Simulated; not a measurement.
# Cu2F4, HSE06: a self-consistent calculation at fixed positions

Program: an electronic-structure code (development build), plane waves with its own PAW datasets. The cell is strained, with displaced atoms. It was generated, and needn't be a real material.

## Input

Lengths are in Å, energies in eV and positions fractional. Keys for the starting density, mixing and convergence are left out.

```yaml
crystal:
  lattice:
    - [3.44637, -0.015095, -0.014185]
    - [-0.020843, 4.679821, 0.047717]
    - [0.541228, 0.045488, 4.735093]
  atoms:
    - { symbol: Cu, position: [0.988369, 0.002034, 0.002876], spin: 1.0 }
    - { symbol: Cu, position: [0.474504, 0.52673, 0.509823], spin: -1.0 }
    - { symbol: F, position: [0.945907, 0.313284, 0.278482] }
    - { symbol: F, position: [0.553752, 0.800071, 0.191531] }
    - { symbol: F, position: [0.046731, 0.720183, 0.709073] }
    - { symbol: F, position: [0.476783, 0.212228, 0.787206] }
kpoints:
  mp_grid: { grid: [5, 4, 4], shift: [0, 0, 0] }
magnetization:
  spin_polarized: true
scf:
  occupations: { method: cold, width: 0.1961 }
hamiltonian:
  pseudopotentials: { kind: paw }
  xc: hse06
basis:
  ecutwfc: 420
```

## Result

- Free energy: -16480.1412 eV per cell, -2746.6902 eV per atom (its zero depends on the PAW datasets)
- Energy extrapolated to zero smearing: -16480.1412 eV per cell
- Valence electrons: 66
- k-points at the start of the run: 42
- Spin: collinear
- Total spin moment of the cell: about 0.0 μB

Electrons near each atom are the smooth valence density's integral over a sphere (radii in Å: Cu 1.40, F 0.96). The spheres may overlap, only waves up to 11 Å⁻¹ are summed, and the values aren't ionic charges. The spin moments are the program's own, from other spheres that don't overlap.

| Atom | Electrons | Spin moment, μB |
|---|---|---|
| Cu 1 | 18.47 | 0.83 |
| Cu 2 | 18.39 | -0.83 |
| F 3 | 6.72 | 0.01 |
| F 4 | 6.76 | 0.01 |
| F 5 | 6.75 | 0.00 |
| F 6 | 6.73 | -0.01 |

Long-wave Fourier components of the smooth valence density, as its integral over the cell times exp(-iG·r), in electrons:

| h k l | d, Å | Re | Im |
|---|---|---|---|
| 0 0 1 | 4.737 | 1.06 | 0.85 |
| 0 1 0 | 4.679 | 0.04 | 2.75 |
| 1 0 0 | 3.425 | -0.03 | 0.05 |
| 0 1 1 | 3.363 | 31.0 | -2.87 |
| 0 1 -1 | 3.296 | 31.4 | -2.13 |
| 1 0 1 | 2.933 | 28.7 | 2.25 |
| 1 -1 0 | 2.779 | 20.6 | 4.92 |
| 1 1 0 | 2.749 | 22.7 | 1.41 |
| 1 0 -1 | 2.642 | 16.3 | 5.18 |
| 1 1 1 | 2.488 | -19.0 | 2.54 |
| 1 -1 1 | 2.481 | 18.5 | -1.00 |
| 0 0 2 | 2.368 | 9.30 | -3.77 |
| 0 2 0 | 2.340 | 9.21 | -2.28 |
| 1 -1 -1 | 2.320 | -14.2 | -2.96 |

This state isn't known to be the ground state.
